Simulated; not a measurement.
# Ca2Au2Bi2Ni4LaCd, r2SCAN: a self-consistent calculation at fixed positions

Program: an electronic-structure code (development build), plane waves with its own PAW datasets. The cell is a stack of two films. It was generated, and needn't be a real material.

## Input

Lengths are in Å, energies in eV and positions fractional. Keys for the starting density, mixing and convergence are left out.

```yaml
crystal:
  lattice:
    - [4.860374, -0.010382, 0.00603]
    - [2.439178, -4.249468, -0.075539]
    - [0.015311, 0.230316, 12.489611]
  atoms:
    - { symbol: Ca, position: [0.924307, 0.962236, 0.195112] }
    - { symbol: Ca, position: [0.210003, 0.327016, 0.499512] }
    - { symbol: Au, position: [0.20616, 0.338161, 0.266995] }
    - { symbol: Au, position: [0.606879, 0.660871, 0.577696] }
    - { symbol: Bi, position: [0.227595, 0.319514, 0.031149] }
    - { symbol: Bi, position: [0.501942, 0.731718, 0.343049] }
    - { symbol: Ni, position: [0.244864, 0.040156, 0.693854] }
    - { symbol: Ni, position: [0.333786, 0.45213, 0.678428] }
    - { symbol: Ni, position: [0.489727, 0.135876, 0.865199] }
    - { symbol: Ni, position: [0.738981, 0.065142, 0.670029] }
    - { symbol: La, position: [0.103145, 0.840978, 0.888363] }
    - { symbol: Cd, position: [0.802974, 0.501861, 0.819293] }
kpoints:
  mp_grid: { grid: [4, 4, 2], shift: [0.5, 0.5, 0.0] }
magnetization:
  spin_polarized: false
scf:
  occupations: { method: fermi_dirac, width: 0.0131 }
  lower_state_search: "off"
hamiltonian:
  pseudopotentials: { kind: paw }
  xc: r2scan
basis:
  ecutwfc: 500
```

## Result

- Free energy: -92706.7737 eV per cell, -7725.5645 eV per atom (its zero depends on the PAW datasets)
- Energy extrapolated to zero smearing: -92706.7707 eV per cell
- Valence electrons: 191
- k-points at the start of the run: 16
- Spin: not polarised

Electrons near each atom are the smooth valence density's integral over a sphere (radii in Å: Ca 1.40, Au 1.40, Bi 1.40, Ni 1.38, La 1.40, Cd 1.40). The spheres may overlap, only waves up to 11 Å⁻¹ are summed, and the values aren't ionic charges.

| Atom | Electrons |
|---|---|
| Ca 1 | 8.47 |
| Ca 2 | 8.64 |
| Au 3 | 17.98 |
| Au 4 | 18.09 |
| Bi 5 | 13.13 |
| Bi 6 | 12.94 |
| Ni 7 | 18.01 |
| Ni 8 | 18.32 |
| Ni 9 | 17.96 |
| Ni 10 | 18.08 |
| La 11 | 8.48 |
| Cd 12 | 18.94 |

Long-wave Fourier components of the smooth valence density, as its integral over the cell times exp(-iG·r), in electrons:

| h k l | d, Å | Re | Im |
|---|---|---|---|
| 0 0 1 | 12.483 | -12.9 | 52.1 |
| 0 0 2 | 6.242 | -42.7 | -8.28 |
| 0 1 0 | 4.242 | -5.87 | -24.6 |
| 1 1 0 | 4.225 | -31.7 | 0.84 |
| 1 0 0 | 4.210 | -22.1 | -22.1 |
| 0 0 3 | 4.161 | 21.6 | 22.3 |
| 0 1 -1 | 4.062 | -2.10 | -23.1 |
| 1 1 -1 | 4.022 | -5.57 | 10.6 |
| 1 0 1 | 4.014 | 1.80 | -19.9 |
| 1 1 1 | 3.983 | -7.90 | 19.1 |
| 0 1 1 | 3.972 | 14.8 | -7.03 |
| 1 0 -1 | 3.964 | 30.5 | 15.6 |
| 0 1 -2 | 3.570 | -5.37 | 17.5 |
| 1 1 -2 | 3.525 | -16.2 | 10.2 |

This state isn't known to be the ground state.
